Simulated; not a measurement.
# Er2Ni2SiC, a composed functional: a self-consistent calculation at fixed positions

Program: an electronic-structure code (development build), plane waves with its own PAW datasets. The cell is a known structure type with other elements put in, at an estimated volume. It was generated, and needn't be a real material.

## Input

Lengths are in Å, energies in eV and positions fractional. Keys for the starting density, mixing and convergence are left out.

```yaml
crystal:
  lattice:
    - [-1.93880832, 2.95774014, 4.35404868]
    - [3.87761765, 0.0, 0.0]
    - [1.93880832, 2.95774014, -4.35404868]
  atoms:
    - { symbol: Er, position: [0.30991, 0.80991, 0.69009] }
    - { symbol: Er, position: [0.69009, 0.19009, 0.30991] }
    - { symbol: Ni, position: [0.7956, 0.5, 0.7956] }
    - { symbol: Ni, position: [0.2044, 0.5, 0.2044] }
    - { symbol: Si, position: [0.0, 0.0, 0.0] }
    - { symbol: C, position: [0.5, 0.5, 0.5] }
kpoints:
  mp_grid: { grid: [4, 5, 4], shift: [0.0, 0.5, 0.0] }
magnetization:
  spin_polarized: false
scf:
  occupations: { method: fermi_dirac }
  lower_state_search: standard
hamiltonian:
  pseudopotentials: { kind: paw }
  xc: { exchange: r2scan, correlation: pbe }
basis:
  ecutwfc: 500
```

## Result

- Free energy: -36772.4982 eV per cell, -6128.7497 eV per atom (its zero depends on the PAW datasets)
- Energy extrapolated to zero smearing: -36772.0929 eV per cell
- Valence electrons: 88
- k-points at the start of the run: 27
- Spin: not polarised

Electrons near each atom are the smooth valence density's integral over a sphere (radii in Å: Er 1.40, Ni 1.38, Si 1.40, C 1.06). The spheres may overlap, only waves up to 11 Å⁻¹ are summed, and the values aren't ionic charges.

| Atom | Electrons |
|---|---|
| Er 1 | 19.99 |
| Er 2 | 19.99 |
| Ni 3 | 18.44 |
| Ni 4 | 18.44 |
| Si 5 | 3.63 |
| C 6 | 4.07 |

Long-wave Fourier components of the smooth valence density, as its integral over the cell times exp(-iG·r), in electrons:

| h k l | d, Å | Re | Im |
|---|---|---|---|
| 0 0 1 | 4.893 | -5.16 | 0.00 |
| 1 0 0 | 4.893 | -5.16 | 0.00 |
| 1 0 -1 | 4.354 | 11.2 | 0.00 |
| 0 1 0 | 3.542 | -18.7 | 0.00 |
| 1 -1 -1 | 3.542 | -18.7 | 0.00 |
| 0 1 1 | 3.243 | -34.5 | 0.00 |
| 1 -1 0 | 3.243 | -34.5 | 0.00 |
| 1 0 1 | 2.958 | 9.57 | 0.00 |
| 1 0 -2 | 2.606 | 29.5 | 0.00 |
| 2 0 -1 | 2.606 | 29.5 | 0.00 |
| 0 1 -1 | 2.601 | 14.7 | 0.00 |
| 1 1 0 | 2.601 | 14.7 | 0.00 |
| 1 -1 -2 | 2.601 | 14.7 | 0.00 |
| 2 -1 -1 | 2.601 | 14.7 | 0.00 |

This state isn't known to be the ground state.
